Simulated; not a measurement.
# CdHo, a composed functional: a self-consistent calculation at fixed positions

Program: an electronic-structure code (development build), plane waves with its own PAW datasets. The cell is a known structure type with other elements put in, then strained and with its atoms displaced. It was generated, and needn't be a real material.

## Input

Lengths are in Å, energies in eV and positions fractional. Keys for the starting density, mixing and convergence are left out.

```yaml
crystal:
  lattice:
    - [3.713136, -0.058709, 0.089457]
    - [-0.058709, 3.919616, 0.050677]
    - [0.089457, 0.050677, 3.77732]
  atoms:
    - { symbol: Cd, position: [0.07041, 0.994037, 0.059735] }
    - { symbol: Ho, position: [0.506163, 0.504716, 0.467873] }
kpoints:
  mp_grid: { grid: [5, 5, 5], shift: [0.0, 0.5, 0.5] }
magnetization:
  spin_polarized: false
scf:
  occupations: { method: fermi_dirac }
  lower_state_search: "off"
hamiltonian:
  pseudopotentials: { kind: paw }
  xc: { exchange: rpbe, correlation: pbe }
basis:
  ecutwfc: 420
```

## Result

- Free energy: -19591.7206 eV per cell, -9795.8603 eV per atom (its zero depends on the PAW datasets)
- Energy extrapolated to zero smearing: -19591.3721 eV per cell
- Valence electrons: 41
- k-points at the start of the run: 63
- Spin: not polarised

Electrons near each atom are the smooth valence density's integral over a sphere (radii in Å: Cd 1.40, Ho 1.40). The spheres may overlap, only waves up to 11 Å⁻¹ are summed, and the values aren't ionic charges.

| Atom | Electrons |
|---|---|
| Cd 1 | 18.82 |
| Ho 2 | 18.93 |

Long-wave Fourier components of the smooth valence density, as its integral over the cell times exp(-iG·r), in electrons:

| h k l | d, Å | Re | Im |
|---|---|---|---|
| 0 1 0 | 3.917 | -0.15 | 1.06 |
| 0 0 1 | 3.773 | -0.88 | -8.77 |
| 1 0 0 | 3.709 | -1.57 | -5.95 |
| 0 1 1 | 2.756 | 24.5 | -1.99 |
| 1 -1 0 | 2.737 | 23.9 | -5.91 |
| 1 0 1 | 2.711 | 21.0 | -7.05 |
| 0 1 -1 | 2.681 | 23.5 | 2.08 |
| 1 1 0 | 2.651 | 23.7 | -5.66 |
| 1 0 -1 | 2.583 | 23.8 | -3.71 |
| 1 -1 1 | 2.233 | -3.77 | -9.91 |
| 1 1 1 | 2.226 | -3.29 | -8.72 |
| 1 -1 -1 | 2.198 | -0.19 | 1.15 |
| 1 1 -1 | 2.117 | 0.00 | 2.43 |
| 0 2 0 | 1.958 | 18.2 | 0.13 |

This state isn't known to be the ground state.
